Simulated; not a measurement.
# Er4As4, a composed functional: a self-consistent calculation at fixed positions

Program: an electronic-structure code (development build), plane waves with its own PAW datasets. The cell is a slab in vacuum. It was generated, and needn't be a real material.

## Input

Lengths are in Å, energies in eV and positions fractional. Keys for the starting density, mixing and convergence are left out.

```yaml
crystal:
  lattice:
    - [4.007489, 0.0, 0.0]
    - [0.021745, 5.722983, 0.0]
    - [0.0, 0.0, 23.29435986]
  atoms:
    - { symbol: Er, position: [0.247171, 0.245166, 0.37153617] }
    - { symbol: Er, position: [0.764354, 0.746138, 0.45743414] }
    - { symbol: Er, position: [0.240271, 0.251231, 0.54430746] }
    - { symbol: Er, position: [0.761658, 0.765944, 0.63510481] }
    - { symbol: As, position: [0.229687, 0.755705, 0.3648952] }
    - { symbol: As, position: [0.756044, 0.257687, 0.46010372] }
    - { symbol: As, position: [0.262545, 0.732215, 0.54131141] }
    - { symbol: As, position: [0.750234, 0.249189, 0.63463825] }
kpoints:
  mp_grid: { grid: [5, 3, 1], shift: [0.0, 0.5, 0.0] }
magnetization:
  spin_polarized: false
scf:
  occupations: { method: fermi_dirac }
  lower_state_search: "off"
hamiltonian:
  pseudopotentials: { kind: paw }
  xc:
    exchange: { pbe: { weight: 1.0, kappa: 1.128, mu: 0.1658 } }
    correlation: lda
efield:
  axis: 3
  dipole_correction: true
basis:
  ecutwfc: 420
```

## Result

- Free energy: -67876.2799 eV per cell, -8484.5350 eV per atom (its zero depends on the PAW datasets)
- Energy extrapolated to zero smearing: -67875.1863 eV per cell
- Valence electrons: 148
- k-points at the start of the run: 8
- Spin: not polarised

Electrons near each atom are the smooth valence density's integral over a sphere (radii in Å: Er 1.40, As 1.40). The spheres may overlap, only waves up to 11 Å⁻¹ are summed, and the values aren't ionic charges.

| Atom | Electrons |
|---|---|
| Er 1 | 19.98 |
| Er 2 | 20.05 |
| Er 3 | 20.05 |
| Er 4 | 19.98 |
| As 5 | 14.04 |
| As 6 | 14.32 |
| As 7 | 14.28 |
| As 8 | 14.06 |

Long-wave Fourier components of the smooth valence density, as its integral over the cell times exp(-iG·r), in electrons:

| h k l | d, Å | Re | Im |
|---|---|---|---|
| 0 0 1 | 23.294 | -120 | 0.94 |
| 0 0 2 | 11.647 | 54.6 | -0.50 |
| 0 0 3 | 7.765 | 7.16 | -1.16 |
| 0 0 4 | 5.824 | -32.0 | 2.38 |
| 0 1 0 | 5.723 | 0.29 | -0.19 |
| 0 1 1 | 5.558 | -3.27 | 1.28 |
| 0 1 -1 | 5.558 | 4.53 | 0.17 |
| 0 1 2 | 5.136 | 1.50 | -2.16 |
| 0 1 -2 | 5.136 | -6.81 | -0.94 |
| 0 0 5 | 4.659 | 16.5 | -1.63 |
| 0 1 3 | 4.607 | 5.02 | 1.28 |
| 0 1 -3 | 4.607 | 3.32 | 1.13 |
| 0 1 4 | 4.082 | -13.3 | 1.55 |
| 0 1 -4 | 4.082 | 5.44 | 0.14 |

This state isn't known to be the ground state.
